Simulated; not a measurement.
# Al8Nd2, PBE: a self-consistent calculation at fixed positions

Program: an electronic-structure code (development build), plane waves with its own PAW datasets. The cell is a known structure type with other elements put in, then strained and with its atoms displaced. It was generated, and needn't be a real material.

## Input

Lengths are in Å, energies in eV and positions fractional. Keys for the starting density, mixing and convergence are left out.

```yaml
crystal:
  lattice:
    - [2.953992, 1.848725, 4.964377]
    - [-3.060792, 1.746647, 5.066511]
    - [-0.141802, -3.251845, 4.893224]
  atoms:
    - { symbol: Al, position: [0.8005, 0.697111, 0.251574] }
    - { symbol: Al, position: [0.259918, 0.79668, 0.711546] }
    - { symbol: Al, position: [0.710264, 0.246984, 0.796231] }
    - { symbol: Al, position: [0.212857, 0.301229, 0.739377] }
    - { symbol: Al, position: [0.764204, 0.210319, 0.286166] }
    - { symbol: Al, position: [0.312079, 0.741451, 0.204733] }
    - { symbol: Nd, position: [0.273214, 0.243937, 0.248309] }
    - { symbol: Nd, position: [0.751477, 0.741803, 0.762918] }
    - { symbol: Al, position: [0.00344, 0.991141, 0.013438] }
    - { symbol: Al, position: [0.50577, 0.495037, 0.505655] }
kpoints:
  mp_grid: { grid: [4, 4, 4], shift: [0.5, 0.0, 0.5] }
magnetization:
  spin_polarized: false
scf:
  occupations: { method: fermi_dirac }
  lower_state_search: "off"
hamiltonian:
  pseudopotentials: { kind: paw }
  xc: pbe
basis:
  ecutwfc: 420
```

## Result

- Free energy: -18946.8624 eV per cell, -1894.6862 eV per atom (its zero depends on the PAW datasets)
- Energy extrapolated to zero smearing: -18946.4462 eV per cell
- Valence electrons: 52
- k-points at the start of the run: 32
- Spin: not polarised

Electrons near each atom are the smooth valence density's integral over a sphere (radii in Å: Al 1.40, Nd 1.40). The spheres may overlap, only waves up to 11 Å⁻¹ are summed, and the values aren't ionic charges.

| Atom | Electrons |
|---|---|
| Al 1 | 2.71 |
| Al 2 | 2.69 |
| Al 3 | 2.82 |
| Al 4 | 2.68 |
| Al 5 | 2.70 |
| Al 6 | 2.84 |
| Nd 7 | 11.89 |
| Nd 8 | 11.89 |
| Al 9 | 3.50 |
| Al 10 | 3.60 |

Long-wave Fourier components of the smooth valence density, as its integral over the cell times exp(-iG·r), in electrons:

| h k l | d, Å | Re | Im |
|---|---|---|---|
| 1 1 1 | 4.968 | 0.59 | -0.07 |
| 1 0 0 | 4.939 | -1.54 | 0.17 |
| 0 1 0 | 4.892 | -0.39 | 0.01 |
| 0 0 1 | 4.709 | 0.97 | -0.13 |
| 0 1 1 | 4.300 | -13.3 | 0.00 |
| 1 1 0 | 4.273 | -13.2 | 0.41 |
| 1 0 1 | 4.098 | -12.9 | 1.80 |
| 1 2 1 | 3.085 | 13.8 | -0.16 |
| 2 1 1 | 3.030 | 13.2 | -2.03 |
| 1 -1 0 | 3.005 | 12.9 | -1.57 |
| 1 0 -1 | 2.980 | 12.8 | -0.39 |
| 1 1 2 | 2.930 | 12.7 | -1.29 |
| 0 1 -1 | 2.890 | 12.3 | 1.07 |
| 2 2 1 | 2.622 | -1.10 | 0.10 |

This state isn't known to be the ground state.
